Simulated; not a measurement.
# Cu3NbS4, r2SCAN with spin-orbit coupling: a self-consistent calculation at fixed positions

Program: an electronic-structure code (development build), plane waves with its own PAW datasets. The cell is strained, with displaced atoms. It was generated, and needn't be a real material.

## Input

Lengths are in Å, energies in eV and positions fractional. Keys for the starting density, mixing and convergence are left out.

```yaml
crystal:
  lattice:
    - [5.644295, -0.041417, -0.076623]
    - [-0.041417, 5.71008, -0.071303]
    - [-0.076623, -0.071303, 5.347403]
  atoms:
    - { symbol: Cu, position: [0.512575, 0.989153, 0.01121], spin: 1, spin_axis: [-0.01433, -0.01333, 0.99981] }
    - { symbol: Cu, position: [0.004102, 0.530277, 0.957519], spin: 1, spin_axis: [-0.01433, -0.01333, 0.99981] }
    - { symbol: Cu, position: [0.021602, 0.008858, 0.486982], spin: 1, spin_axis: [-0.01433, -0.01333, 0.99981] }
    - { symbol: Nb, position: [0.985685, 0.004822, 0.987698], spin: 1, spin_axis: [-0.01433, -0.01333, 0.99981] }
    - { symbol: S, position: [0.258603, 0.238984, 0.235711] }
    - { symbol: S, position: [0.27293, 0.760052, 0.80004] }
    - { symbol: S, position: [0.780497, 0.756483, 0.229802] }
    - { symbol: S, position: [0.718404, 0.234815, 0.731738] }
kpoints:
  mp_grid: { grid: [3, 3, 4], shift: [0.0, 0.0, 0.0] }
magnetization:
  noncollinear: true
  spin_orbit: true
scf:
  occupations: { method: fermi_dirac }
hamiltonian:
  pseudopotentials: { kind: paw_fr }
  xc: r2scan
basis:
  ecutwfc: 500
```

## Result

- Free energy: -28073.6491 eV per cell, -3509.2061 eV per atom (its zero depends on the PAW datasets)
- Energy extrapolated to zero smearing: -28073.6488 eV per cell
- Valence electrons: 94
- k-points at the start of the run: 36
- Spin: spinor wavefunctions, with every site's spin moment under 0.01 μB

Electrons near each atom are the smooth valence density's integral over a sphere (radii in Å: Cu 1.40, Nb 1.40, S 1.32). The spheres may overlap, only waves up to 11 Å⁻¹ are summed, and the values aren't ionic charges.

| Atom | Electrons |
|---|---|
| Cu 1 | 18.88 |
| Cu 2 | 18.62 |
| Cu 3 | 18.59 |
| Nb 4 | 11.63 |
| S 5 | 5.38 |
| S 6 | 5.55 |
| S 7 | 5.51 |
| S 8 | 5.32 |

Long-wave Fourier components of the smooth valence density, as the integral over the cell of the density times exp(-iG·r), in electrons:

| h k l | d, Å | Re | Im |
|---|---|---|---|
| 0 1 0 | 5.708 | 29.4 | 3.22 |
| 1 0 0 | 5.642 | 26.7 | -0.63 |
| 0 0 1 | 5.345 | 28.7 | 2.51 |
| 1 -1 0 | 4.043 | -7.22 | -1.65 |
| 1 1 0 | 3.983 | -7.50 | 2.25 |
| 0 1 -1 | 3.953 | -5.91 | 12.2 |
| 1 0 -1 | 3.936 | -7.56 | -0.58 |
| 0 1 1 | 3.852 | -7.25 | 0.58 |
| 1 0 1 | 3.827 | -8.12 | 5.35 |
| 1 1 -1 | 3.253 | -36.0 | -1.50 |
| 1 -1 -1 | 3.227 | -36.7 | 16.9 |
| 1 -1 1 | 3.222 | -36.8 | -13.2 |
| 1 1 1 | 3.137 | -37.1 | 13.7 |
| 0 2 0 | 2.854 | 38.5 | -5.58 |

This state isn't known to be the ground state.
